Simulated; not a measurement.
# Pb4Cl12Cs4, a composed functional: a self-consistent calculation at fixed positions

Program: an electronic-structure code (development build), plane waves with its own PAW datasets. The cell is strained, with displaced atoms. It was generated, and needn't be a real material.

## Input

Lengths are in Å, energies in eV and positions fractional. Keys for the starting density, mixing and convergence are left out.

```yaml
crystal:
  lattice:
    - [11.186289, 0.017518, -0.018648]
    - [0.017518, 11.177394, -0.081202]
    - [-0.009324, -0.040601, 5.618957]
  atoms:
    - { symbol: Pb, position: [0.248912, 0.250838, 0.504246] }
    - { symbol: Pb, position: [0.250594, 0.747785, 0.496133] }
    - { symbol: Pb, position: [0.747459, 0.246472, 0.495104] }
    - { symbol: Pb, position: [0.748787, 0.750193, 0.497976] }
    - { symbol: Cl, position: [0.001841, 0.247928, 0.507063] }
    - { symbol: Cl, position: [0.997513, 0.749508, 0.496061] }
    - { symbol: Cl, position: [0.496996, 0.246449, 0.511413] }
    - { symbol: Cl, position: [0.501742, 0.745603, 0.507544] }
    - { symbol: Cl, position: [0.252009, 0.005679, 0.499648] }
    - { symbol: Cl, position: [0.251206, 0.502702, 0.500155] }
    - { symbol: Cl, position: [0.74849, 0.99981, 0.500369] }
    - { symbol: Cl, position: [0.749403, 0.506412, 0.502437] }
    - { symbol: Cl, position: [0.24942, 0.249227, 0.001644] }
    - { symbol: Cl, position: [0.251356, 0.746867, 0.002657] }
    - { symbol: Cl, position: [0.750652, 0.256735, 0.993793] }
    - { symbol: Cl, position: [0.750289, 0.749777, 0.000759] }
    - { symbol: Cs, position: [0.998892, 0.993824, 0.010431] }
    - { symbol: Cs, position: [0.998439, 0.503461, 0.985719] }
    - { symbol: Cs, position: [0.497207, 0.998815, 0.00413] }
    - { symbol: Cs, position: [0.498544, 0.500436, 0.998157] }
kpoints:
  mp_grid: { grid: [2, 2, 3], shift: [0.0, 0.0, 0.0] }
magnetization:
  spin_polarized: false
scf:
  occupations: { method: cold, width: 0.0521 }
  lower_state_search: "off"
hamiltonian:
  pseudopotentials: { kind: paw }
  xc: { exchange: r2scan, correlation: pbe }
basis:
  ecutwfc: 500
```

## Result

- Free energy: -83457.1272 eV per cell, -4172.8564 eV per atom (its zero depends on the PAW datasets)
- Energy extrapolated to zero smearing: -83457.1272 eV per cell
- Valence electrons: 176
- k-points at the start of the run: 8
- Spin: not polarised

Electrons near each atom are the smooth valence density's integral over a sphere (radii in Å: Pb 1.40, Cl 1.28, Cs 1.40). The spheres may overlap, only waves up to 11 Å⁻¹ are summed, and the values aren't ionic charges.

| Atom | Electrons |
|---|---|
| Pb 1 | 11.84 |
| Pb 2 | 11.82 |
| Pb 3 | 11.81 |
| Pb 4 | 11.84 |
| Cl 5 | 6.25 |
| Cl 6 | 6.25 |
| Cl 7 | 6.26 |
| Cl 8 | 6.26 |
| Cl 9 | 6.25 |
| Cl 10 | 6.26 |
| Cl 11 | 6.26 |
| Cl 12 | 6.25 |
| Cl 13 | 6.25 |
| Cl 14 | 6.25 |
| Cl 15 | 6.24 |
| Cl 16 | 6.25 |
| Cs 17 | 6.68 |
| Cs 18 | 6.68 |
| Cs 19 | 6.68 |
| Cs 20 | 6.68 |

Long-wave Fourier components of the smooth valence density, as its integral over the cell times exp(-iG·r), in electrons:

| h k l | d, Å | Re | Im |
|---|---|---|---|
| 1 0 0 | 11.186 | -0.48 | -0.11 |
| 0 1 0 | 11.177 | -0.32 | 0.72 |
| 1 1 0 | 7.919 | -0.78 | 0.48 |
| 1 -1 0 | 7.894 | 0.82 | -0.01 |
| 0 0 1 | 5.619 | -43.3 | 0.57 |
| 2 0 0 | 5.593 | -43.2 | 0.30 |
| 0 2 0 | 5.588 | -43.2 | -2.04 |
| 0 1 -1 | 5.049 | -1.56 | 1.48 |
| 1 0 -1 | 5.027 | 0.32 | 0.29 |
| 1 0 1 | 5.014 | 0.40 | -0.37 |
| 2 1 0 | 5.008 | -0.18 | 0.31 |
| 1 2 0 | 5.005 | -0.65 | 0.53 |
| 2 -1 0 | 4.996 | 0.79 | -0.21 |
| 1 -2 0 | 4.993 | 0.61 | -0.56 |

This state isn't known to be the ground state.
